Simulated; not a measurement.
# Co2O4H2Mn2Fe2, r2SCAN: a self-consistent calculation at fixed positions

Program: an electronic-structure code (development build), plane waves with its own PAW datasets. The cell is a stack of two films. It was generated, and needn't be a real material.

## Input

Lengths are in Å, energies in eV and positions fractional. Keys for the starting density, mixing and convergence are left out.

```yaml
crystal:
  lattice:
    - [3.181468, 0.002682, -0.006755]
    - [-0.707742, 3.007787, 0.01759]
    - [-0.029619, 0.075004, 13.782276]
  atoms:
    - { symbol: Co, position: [0.329347, 0.472661, 0.080685] }
    - { symbol: Co, position: [0.996728, 0.835432, 0.315152] }
    - { symbol: O, position: [0.661745, 0.173745, 0.126901] }
    - { symbol: O, position: [0.352239, 0.500209, 0.37113] }
    - { symbol: O, position: [0.995156, 0.8425, 0.030428] }
    - { symbol: O, position: [0.639803, 0.181412, 0.2675] }
    - { symbol: H, position: [0.656183, 0.156024, 0.200844] }
    - { symbol: H, position: [0.311696, 0.477271, 0.433219] }
    - { symbol: Mn, position: [0.035233, 0.478224, 0.670761] }
    - { symbol: Mn, position: [0.563799, 0.02086, 0.901182] }
    - { symbol: Fe, position: [0.041985, 0.978348, 0.557585] }
    - { symbol: Fe, position: [0.563723, 0.497289, 0.787374] }
kpoints:
  mp_grid: { grid: [6, 6, 2], shift: [0.5, 0.5, 0.5] }
magnetization:
  spin_polarized: false
scf:
  occupations: { method: methfessel_paxton, width: 0.0267 }
  lower_state_search: "off"
hamiltonian:
  pseudopotentials: { kind: paw }
  xc: r2scan
basis:
  ecutwfc: 500
```

## Result

- Free energy: -29330.6647 eV per cell, -2444.2221 eV per atom (its zero depends on the PAW datasets)
- Energy extrapolated to zero smearing: -29330.6646 eV per cell
- Valence electrons: 122
- k-points at the start of the run: 36
- Spin: not polarised

Electrons near each atom are the smooth valence density's integral over a sphere (radii in Å: Co 1.39, O 0.95, H 0.66, Mn 1.40, Fe 1.40). The spheres may overlap, only waves up to 11 Å⁻¹ are summed, and the values aren't ionic charges.

| Atom | Electrons |
|---|---|
| Co 1 | 17.52 |
| Co 2 | 17.01 |
| O 3 | 5.93 |
| O 4 | 5.97 |
| O 5 | 5.59 |
| O 6 | 5.95 |
| H 7 | 1.66 |
| H 8 | 1.38 |
| Mn 9 | 14.82 |
| Mn 10 | 14.35 |
| Fe 11 | 15.54 |
| Fe 12 | 16.03 |

Long-wave Fourier components of the smooth valence density, as its integral over the cell times exp(-iG·r), in electrons:

| h k l | d, Å | Re | Im |
|---|---|---|---|
| 0 0 1 | 13.782 | 6.47 | 2.03 |
| 0 0 2 | 6.891 | -8.54 | -4.29 |
| 0 0 3 | 4.594 | 13.7 | -2.10 |
| 0 0 4 | 3.445 | -13.4 | -34.8 |
| 1 0 0 | 3.098 | 3.62 | -3.75 |
| 1 0 -1 | 3.023 | -25.7 | 9.51 |
| 1 0 1 | 3.021 | -35.5 | -1.67 |
| 0 1 0 | 3.008 | -4.49 | 2.35 |
| 0 1 1 | 2.946 | -2.18 | -17.3 |
| 0 1 -1 | 2.933 | -9.87 | 3.78 |
| 1 0 -2 | 2.827 | 15.9 | 4.20 |
| 1 0 2 | 2.823 | -7.33 | -30.3 |
| 0 1 2 | 2.768 | 5.71 | 13.5 |
| 0 0 5 | 2.756 | -22.5 | 4.87 |

This state isn't known to be the ground state.
